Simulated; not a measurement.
# Cu2Bi2Ba2, PBE0: a self-consistent calculation at fixed positions

Program: an electronic-structure code (development build), plane waves with its own PAW datasets. The cell matches entry 1527798 of the Crystallography Open Database, at 0.971 times its volume per atom.

## Input

Lengths are in Å, energies in eV and positions fractional. Keys for the starting density, mixing and convergence are left out.

```yaml
crystal:
  lattice:
    - [4.680317, 0.0, 0.0]
    - [-2.340158, 4.053277, 0.0]
    - [0.0, 0.0, 9.346769]
  atoms:
    - { symbol: Cu, position: [0.3333, 0.6667, 0.75] }
    - { symbol: Cu, position: [0.6666, 0.3333, 0.25] }
    - { symbol: Bi, position: [0.3333, 0.6667, 0.25] }
    - { symbol: Bi, position: [0.6666, 0.3333, 0.75] }
    - { symbol: Ba, position: [0.0, 0.0, 0.0] }
    - { symbol: Ba, position: [0.0, 0.0, 0.5] }
kpoints:
  mp_grid: { grid: [3, 3, 1], shift: [0, 0, 0] }
magnetization:
  spin_polarized: false
scf:
  occupations: { method: fermi_dirac }
hamiltonian:
  pseudopotentials: { kind: paw }
  xc: pbe0
basis:
  ecutwfc: 420
```

## Result

The hybrid ran on the mesh above. Its free energy and density were then corrected to a 5×5×2 mesh, by adding the change that a PBE run showed between the two meshes.

- Free energy: -49953.7553 eV per cell, -8325.6259 eV per atom (its zero depends on the PAW datasets)
- Valence electrons: 88
- k-points at the start of the run: 4
- Spin: not polarised

Electrons near each atom are the smooth valence density's integral over a sphere (radii in Å: Cu 1.40, Bi 1.40, Ba 1.40). The spheres may overlap, only waves up to 11 Å⁻¹ are summed, and the values aren't ionic charges.

| Atom | Electrons |
|---|---|
| Cu 1 | 18.41 |
| Cu 2 | 18.41 |
| Bi 3 | 13.10 |
| Bi 4 | 13.10 |
| Ba 5 | 7.35 |
| Ba 6 | 7.35 |

Long-wave Fourier components of the smooth valence density, as the integral over the cell of the density times exp(-iG·r), in electrons:

| h k l | d, Å | Re | Im |
|---|---|---|---|
| 0 0 2 | 4.673 | -44.4 | 0.00 |
| 0 1 0 | 4.053 | -16.2 | 0.00 |
| 1 -1 0 | 4.053 | -16.2 | -0.01 |
| 1 0 0 | 4.053 | -16.2 | -0.01 |
| 0 1 1 | 3.719 | -10.6 | 0.00 |
| 0 1 -1 | 3.719 | 10.6 | 0.00 |
| 1 0 1 | 3.719 | 10.6 | 0.00 |
| 1 0 -1 | 3.719 | -10.6 | 0.00 |
| 1 -1 1 | 3.719 | -10.6 | 0.00 |
| 1 -1 -1 | 3.719 | 10.6 | 0.00 |
| 0 1 2 | 3.062 | 29.9 | 0.00 |
| 0 1 -2 | 3.062 | 29.9 | 0.00 |
| 1 0 2 | 3.062 | 29.9 | 0.01 |
| 1 0 -2 | 3.062 | 29.9 | 0.01 |

This state isn't known to be the ground state.
